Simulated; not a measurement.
# Ge6Lu6Ir4, PBE: a self-consistent calculation at fixed positions

Program: an electronic-structure code (development build), plane waves with its own PAW datasets. The cell is strained, with displaced atoms. It was generated, and needn't be a real material.

## Input

Lengths are in Å, energies in eV and positions fractional. Keys for the starting density, mixing and convergence are left out.

```yaml
crystal:
  lattice:
    - [4.262113, -0.005643, -0.001406]
    - [2.137798, -5.126748, -0.021758]
    - [0.004612, -0.057803, -14.105597]
  atoms:
    - { symbol: Ge, position: [0.879989, 0.28032, 0.750968] }
    - { symbol: Ge, position: [0.127149, 0.731196, 0.240191] }
    - { symbol: Lu, position: [0.395794, 0.183716, 0.894307] }
    - { symbol: Lu, position: [0.609487, 0.805751, 0.378831] }
    - { symbol: Lu, position: [0.578546, 0.835348, 0.11196] }
    - { symbol: Lu, position: [0.447475, 0.173644, 0.616548] }
    - { symbol: Ir, position: [0.727888, 0.589563, 0.902109] }
    - { symbol: Ir, position: [0.329769, 0.443069, 0.393594] }
    - { symbol: Ir, position: [0.279072, 0.422284, 0.111189] }
    - { symbol: Ir, position: [0.696027, 0.572158, 0.599183] }
    - { symbol: Ge, position: [0.149233, 0.765742, 0.946234] }
    - { symbol: Ge, position: [0.896363, 0.239983, 0.459658] }
    - { symbol: Ge, position: [0.850623, 0.250681, 0.027114] }
    - { symbol: Ge, position: [0.096587, 0.77673, 0.524274] }
    - { symbol: Lu, position: [0.15939, 0.740609, 0.757702] }
    - { symbol: Lu, position: [0.877741, 0.285021, 0.252669] }
kpoints:
  mp_grid: { grid: [5, 4, 2], shift: [0.0, 0.0, 0.5] }
magnetization:
  spin_polarized: false
scf:
  occupations: { method: fermi_dirac, width: 0.0118 }
  lower_state_search: "off"
hamiltonian:
  pseudopotentials: { kind: paw }
  xc: pbe
basis:
  ecutwfc: 420
```

## Result

- Free energy: -161917.9574 eV per cell, -10119.8723 eV per atom (its zero depends on the PAW datasets)
- Energy extrapolated to zero smearing: -161917.9555 eV per cell
- Valence electrons: 302
- k-points at the start of the run: 20
- Spin: not polarised

Electrons near each atom are the smooth valence density's integral over a sphere (radii in Å: Ge 1.40, Lu 1.40, Ir 1.40). The spheres may overlap, only waves up to 11 Å⁻¹ are summed, and the values aren't ionic charges.

| Atom | Electrons |
|---|---|
| Ge 1 | 13.21 |
| Ge 2 | 13.36 |
| Lu 3 | 22.98 |
| Lu 4 | 23.00 |
| Lu 5 | 22.91 |
| Lu 6 | 22.90 |
| Ir 7 | 16.24 |
| Ir 8 | 16.18 |
| Ir 9 | 16.10 |
| Ir 10 | 16.07 |
| Ge 11 | 13.41 |
| Ge 12 | 13.27 |
| Ge 13 | 13.24 |
| Ge 14 | 13.20 |
| Lu 15 | 22.93 |
| Lu 16 | 22.92 |

Long-wave Fourier components of the smooth valence density, as its integral over the cell times exp(-iG·r), in electrons:

| h k l | d, Å | Re | Im |
|---|---|---|---|
| 0 0 1 | 14.105 | 3.11 | -2.10 |
| 0 0 2 | 7.053 | 3.21 | 7.20 |
| 0 1 0 | 5.124 | -19.0 | 2.49 |
| 0 1 1 | 4.829 | 8.26 | 4.20 |
| 0 1 -1 | 4.803 | -4.02 | -5.23 |
| 0 0 3 | 4.702 | -1.11 | 5.62 |
| 0 1 2 | 4.162 | -0.93 | -6.12 |
| 0 1 -2 | 4.129 | 11.3 | 1.91 |
| 1 1 0 | 3.939 | -1.29 | -4.06 |
| 1 0 0 | 3.932 | -9.25 | 1.51 |
| 1 1 1 | 3.797 | -22.5 | 3.02 |
| 1 1 -1 | 3.790 | 9.30 | -7.98 |
| 1 0 -1 | 3.790 | -19.3 | -6.59 |
| 1 0 1 | 3.785 | 19.6 | -9.70 |

This state isn't known to be the ground state.
